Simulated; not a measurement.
# Eu2TeP6Sb4Ni2, a composed functional: a self-consistent calculation at fixed positions

Program: an electronic-structure code (development build), plane waves with its own PAW datasets. The cell is a stack of two films. It was generated, and needn't be a real material.

## Input

Lengths are in Å, energies in eV and positions fractional. Keys for the starting density, mixing and convergence are left out.

```yaml
crystal:
  lattice:
    - [6.267006, 0.016577, 0.078261]
    - [3.151593, 6.797695, -0.02096]
    - [0.11511, -0.080995, 9.246938]
  atoms:
    - { symbol: Eu, position: [0.741467, 0.531146, 0.266921] }
    - { symbol: Eu, position: [0.058887, 0.879873, 0.264204] }
    - { symbol: Te, position: [0.429713, 0.197682, 0.26781] }
    - { symbol: P, position: [0.405552, 0.694641, 0.096633] }
    - { symbol: P, position: [0.917457, 0.700224, 0.094672] }
    - { symbol: Sb, position: [0.115256, 0.78838, 0.632286] }
    - { symbol: Sb, position: [0.559537, 0.923226, 0.919007] }
    - { symbol: Sb, position: [0.762359, 0.527903, 0.632616] }
    - { symbol: Sb, position: [0.953563, 0.177221, 0.917589] }
    - { symbol: Ni, position: [0.360023, 0.342549, 0.762128] }
    - { symbol: Ni, position: [0.363149, 0.346616, 0.482842] }
    - { symbol: P, position: [0.595231, 0.149166, 0.621518] }
    - { symbol: P, position: [0.054812, 0.536244, 0.901054] }
    - { symbol: P, position: [0.417343, 0.538973, 0.899221] }
    - { symbol: P, position: [0.290639, 0.130721, 0.634452] }
kpoints:
  mp_grid: { grid: [3, 3, 2], shift: [0.5, 0.5, 0.0] }
magnetization:
  spin_polarized: false
scf:
  occupations: { method: fermi_dirac }
  lower_state_search: "off"
hamiltonian:
  pseudopotentials: { kind: paw }
  xc:
    exchange: { pbe: { weight: 1.0, kappa: 1.079, mu: 0.2758 } }
    correlation: pbesol
basis:
  ecutwfc: 420
```

## Result

- Free energy: -67286.2448 eV per cell, -4485.7497 eV per atom (its zero depends on the PAW datasets)
- Energy extrapolated to zero smearing: -67285.6518 eV per cell
- Valence electrons: 176
- k-points at the start of the run: 10
- Spin: not polarised

Electrons near each atom are the smooth valence density's integral over a sphere (radii in Å: Eu 1.40, Te 1.40, P 1.39, Sb 1.40, Ni 1.38). The spheres may overlap, only waves up to 11 Å⁻¹ are summed, and the values aren't ionic charges.

| Atom | Electrons |
|---|---|
| Eu 1 | 14.88 |
| Eu 2 | 14.93 |
| Te 3 | 14.20 |
| P 4 | 4.87 |
| P 5 | 4.95 |
| Sb 6 | 12.87 |
| Sb 7 | 12.88 |
| Sb 8 | 12.87 |
| Sb 9 | 12.86 |
| Ni 10 | 18.49 |
| Ni 11 | 18.07 |
| P 12 | 5.41 |
| P 13 | 4.81 |
| P 14 | 4.87 |
| P 15 | 4.93 |

Long-wave Fourier components of the smooth valence density, as its integral over the cell times exp(-iG·r), in electrons:

| h k l | d, Å | Re | Im |
|---|---|---|---|
| 0 0 1 | 9.244 | -6.67 | 10.4 |
| 0 1 0 | 6.788 | -15.8 | -15.6 |
| 1 1 0 | 5.701 | -6.87 | 22.7 |
| 1 0 0 | 5.677 | -14.2 | -14.6 |
| 0 1 -1 | 5.518 | 7.19 | 16.5 |
| 0 1 1 | 5.426 | 29.3 | 2.51 |
| 1 0 1 | 4.904 | 16.3 | 9.22 |
| 1 1 1 | 4.886 | -8.02 | -23.4 |
| 1 1 -1 | 4.820 | 5.05 | -14.2 |
| 1 0 -1 | 4.774 | -3.10 | 17.1 |
| 0 0 2 | 4.622 | -23.6 | 3.39 |
| 0 1 -2 | 3.852 | -16.0 | -10.3 |
| 0 1 2 | 3.789 | 25.4 | 9.43 |
| 1 2 0 | 3.679 | 28.5 | 25.9 |

This state isn't known to be the ground state.
